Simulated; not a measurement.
# Ba2B2O6Mg, a composed functional: a self-consistent calculation at fixed positions

Program: an electronic-structure code (development build), plane waves with its own PAW datasets. The cell matches entry 1510685 of the Crystallography Open Database, at 0.994 times its volume per atom.

## Input

Lengths are in Å, energies in eV and positions fractional. Keys for the starting density, mixing and convergence are left out.

```yaml
crystal:
  lattice:
    - [2.666459, 4.618438, 0.0]
    - [-2.666459, 4.618438, 0.0]
    - [0.0, -3.078959, 5.496279]
  atoms:
    - { symbol: Ba, position: [0.22414, 0.22414, 0.67242] }
    - { symbol: Ba, position: [0.77586, 0.77586, 0.32758] }
    - { symbol: B, position: [0.4099, 0.4099, 0.2297] }
    - { symbol: B, position: [0.5901, 0.5901, 0.7703] }
    - { symbol: O, position: [0.2606, 0.7083, 0.2295] }
    - { symbol: O, position: [0.2606, 0.2606, 0.2295] }
    - { symbol: O, position: [0.7083, 0.2606, 0.2295] }
    - { symbol: O, position: [0.7394, 0.2917, 0.7705] }
    - { symbol: O, position: [0.2917, 0.7394, 0.7705] }
    - { symbol: O, position: [0.7394, 0.7394, 0.7705] }
    - { symbol: Mg, position: [0.0, 0.0, 0.0] }
kpoints:
  mp_grid: { grid: [4, 4, 4], shift: [0.0, 0.0, 0.0] }
magnetization:
  spin_polarized: false
scf:
  occupations: { method: fermi_dirac }
  lower_state_search: "off"
hamiltonian:
  pseudopotentials: { kind: paw }
  xc: { exchange: rpw86, correlation: pbe }
basis:
  ecutwfc: 420
```

## Result

- Free energy: -17716.6141 eV per cell, -1610.6013 eV per atom (its zero depends on the PAW datasets)
- Energy extrapolated to zero smearing: -17716.6141 eV per cell
- Valence electrons: 72
- k-points at the start of the run: 13
- Spin: not polarised

Electrons near each atom are the smooth valence density's integral over a sphere (radii in Å: Ba 1.40, B 1.15, O 0.95, Mg 1.40). The spheres may overlap, only waves up to 11 Å⁻¹ are summed, and the values aren't ionic charges.

| Atom | Electrons |
|---|---|
| Ba 1 | 7.42 |
| Ba 2 | 7.42 |
| B 3 | 5.38 |
| B 4 | 5.38 |
| O 5 | 5.89 |
| O 6 | 5.89 |
| O 7 | 5.89 |
| O 8 | 5.89 |
| O 9 | 5.89 |
| O 10 | 5.89 |
| Mg 11 | 9.45 |

Long-wave Fourier components of the smooth valence density, as the integral over the cell of the density times exp(-iG·r), in electrons:

| h k l | d, Å | Re | Im |
|---|---|---|---|
| 0 0 1 | 5.496 | 7.08 | 0.00 |
| 0 1 0 | 4.447 | 2.72 | 0.00 |
| 1 1 -1 | 4.447 | 2.72 | 0.00 |
| 1 0 0 | 4.447 | 2.72 | 0.00 |
| 0 1 -1 | 4.029 | 9.55 | 0.00 |
| 1 1 0 | 4.029 | 9.55 | 0.00 |
| 1 0 -1 | 4.029 | 9.55 | 0.00 |
| 0 1 1 | 3.075 | 1.41 | 0.00 |
| 1 1 -2 | 3.075 | 1.41 | 0.00 |
| 1 0 1 | 3.075 | 1.41 | 0.00 |
| 0 0 2 | 2.748 | -23.5 | 0.00 |
| 0 1 -2 | 2.684 | 18.1 | 0.00 |
| 1 1 1 | 2.684 | 18.1 | 0.00 |
| 1 0 -2 | 2.684 | 18.1 | 0.00 |

This state isn't known to be the ground state.
